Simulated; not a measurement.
# Au2SrSi2, a composed functional: a self-consistent calculation at fixed positions

Program: an electronic-structure code (development build), plane waves with its own PAW datasets. The cell is strained, with displaced atoms. It was generated, and needn't be a real material.

## Input

Lengths are in Å, energies in eV and positions fractional. Keys for the starting density, mixing and convergence are left out.

```yaml
crystal:
  lattice:
    - [0.008763, 4.395425, -0.017999]
    - [4.373386, 0.008763, 0.035052]
    - [2.150408, 2.222977, -5.044527]
  atoms:
    - { symbol: Au, position: [0.741882, 0.224153, 0.499679] }
    - { symbol: Au, position: [0.233717, 0.702226, 0.49392] }
    - { symbol: Sr, position: [0.978897, 0.027405, 0.027254] }
    - { symbol: Si, position: [0.381325, 0.430698, 0.247852] }
    - { symbol: Si, position: [0.592948, 0.639469, 0.720629] }
kpoints:
  mp_grid: { grid: [3, 3, 2], shift: [0, 0, 0] }
magnetization:
  spin_polarized: false
scf:
  occupations: { method: fermi_dirac }
hamiltonian:
  pseudopotentials: { kind: paw }
  xc: { exchange: pbe, correlation: pbe, exx: { coeff: 0.391 } }
basis:
  ecutwfc: 420
```

## Result

The hybrid ran on the mesh above. Its free energy and density were then corrected to a 5×5×4 mesh, by adding the change that a PBE run showed between the two meshes.

- Free energy: -31121.4677 eV per cell, -6224.2935 eV per atom (its zero depends on the PAW datasets)
- Valence electrons: 56
- k-points at the start of the run: 10
- Spin: not polarised

Electrons near each atom are the smooth valence density's integral over a sphere (radii in Å: Au 1.40, Sr 1.40, Si 1.40). The spheres may overlap, only waves up to 11 Å⁻¹ are summed, and the values aren't ionic charges.

| Atom | Electrons |
|---|---|
| Au 1 | 18.15 |
| Au 2 | 18.29 |
| Sr 3 | 8.08 |
| Si 4 | 3.83 |
| Si 5 | 3.58 |

Long-wave Fourier components of the smooth valence density, as its integral over the cell times exp(-iG·r), in electrons:

| h k l | d, Å | Re | Im |
|---|---|---|---|
| 0 0 1 | 5.052 | -25.0 | -1.93 |
| 1 0 1 | 4.043 | 2.80 | -0.77 |
| 0 1 0 | 4.037 | 1.16 | -0.87 |
| 1 0 0 | 4.018 | 3.74 | 0.64 |
| 0 1 1 | 3.990 | 6.12 | -1.20 |
| 1 1 1 | 3.106 | -15.9 | -8.90 |
| 1 -1 0 | 3.094 | -17.1 | 5.90 |
| 0 1 -1 | 2.689 | 5.91 | -0.10 |
| 1 0 2 | 2.684 | 6.33 | -0.34 |
| 1 0 -1 | 2.663 | 4.50 | 1.14 |
| 1 -1 1 | 2.659 | 24.4 | -2.36 |
| 1 1 0 | 2.653 | 23.9 | 6.12 |
| 0 1 2 | 2.648 | 2.41 | -2.58 |
| 1 1 2 | 2.640 | 22.2 | 5.58 |

This state isn't known to be the ground state.
